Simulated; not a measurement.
# Mg2Se6Sb2, Hartree-Fock: a self-consistent calculation at fixed positions

Program: an electronic-structure code (development build), plane waves with its own PAW datasets. The cell is a known structure type with other elements put in, at an estimated volume. It was generated, and needn't be a real material.

## Input

Lengths are in Å, energies in eV and positions fractional. Keys for the starting density, mixing and convergence are left out.

```yaml
crystal:
  lattice:
    - [6.609766, 0.0, 0.0]
    - [-3.304883, 5.724229, 0.0]
    - [0.0, -3.816149, 6.947614]
  atoms:
    - { symbol: Mg, position: [0.16788, 0.33576, 0.50364] }
    - { symbol: Mg, position: [0.83212, 0.66424, 0.49636] }
    - { symbol: Se, position: [0.41104, 0.15724, 0.24522] }
    - { symbol: Se, position: [0.08798, 0.49902, 0.24522] }
    - { symbol: Se, position: [0.7462, 0.83418, 0.24522] }
    - { symbol: Se, position: [0.58896, 0.84276, 0.75478] }
    - { symbol: Se, position: [0.91202, 0.50098, 0.75478] }
    - { symbol: Se, position: [0.2538, 0.16582, 0.75478] }
    - { symbol: Sb, position: [0.44516, 0.89032, 0.33548] }
    - { symbol: Sb, position: [0.55484, 0.10968, 0.66452] }
kpoints:
  mp_grid: { grid: [2, 2, 2], shift: [0, 0, 0] }
magnetization:
  spin_polarized: false
scf:
  occupations: { method: fermi_dirac }
hamiltonian:
  pseudopotentials: { kind: paw }
  xc: hf
basis:
  ecutwfc: 420
```

## Result

The hybrid ran on the mesh above. Its free energy and density were then corrected to a 3×4×3 mesh, by adding the change that a PBE run showed between the two meshes.

- Free energy: -49255.2635 eV per cell, -4925.5264 eV per atom (its zero depends on the PAW datasets)
- Valence electrons: 146
- k-points at the start of the run: 4
- Spin: not polarised

Electrons near each atom are the smooth valence density's integral over a sphere (radii in Å: Mg 1.40, Se 1.40, Sb 1.40). The spheres may overlap, only waves up to 11 Å⁻¹ are summed, and the values aren't ionic charges.

| Atom | Electrons |
|---|---|
| Mg 1 | 8.68 |
| Mg 2 | 8.68 |
| Se 3 | 15.26 |
| Se 4 | 15.26 |
| Se 5 | 15.26 |
| Se 6 | 15.26 |
| Se 7 | 15.26 |
| Se 8 | 15.26 |
| Sb 9 | 13.94 |
| Sb 10 | 13.94 |

Long-wave Fourier components of the smooth valence density, as its integral over the cell times exp(-iG·r), in electrons:

| h k l | d, Å | Re | Im |
|---|---|---|---|
| 0 0 1 | 6.948 | -28.7 | 0.00 |
| 0 1 -1 | 5.520 | -15.2 | 0.00 |
| 1 0 0 | 5.520 | -15.2 | 0.00 |
| 1 -1 0 | 5.520 | -15.2 | 0.00 |
| 0 1 0 | 5.017 | 11.2 | 0.00 |
| 1 0 -1 | 5.017 | 11.2 | 0.00 |
| 1 -1 1 | 5.017 | 11.2 | 0.00 |
| 0 1 -2 | 3.853 | -4.57 | 0.00 |
| 1 0 1 | 3.853 | -4.57 | 0.00 |
| 1 -1 -1 | 3.853 | -4.57 | 0.00 |
| 0 0 2 | 3.474 | -65.4 | 0.00 |
| 1 0 -2 | 3.370 | 11.2 | 0.00 |
| 1 -1 2 | 3.370 | 11.2 | 0.00 |
| 0 1 1 | 3.370 | 11.2 | 0.00 |

This state isn't known to be the ground state.
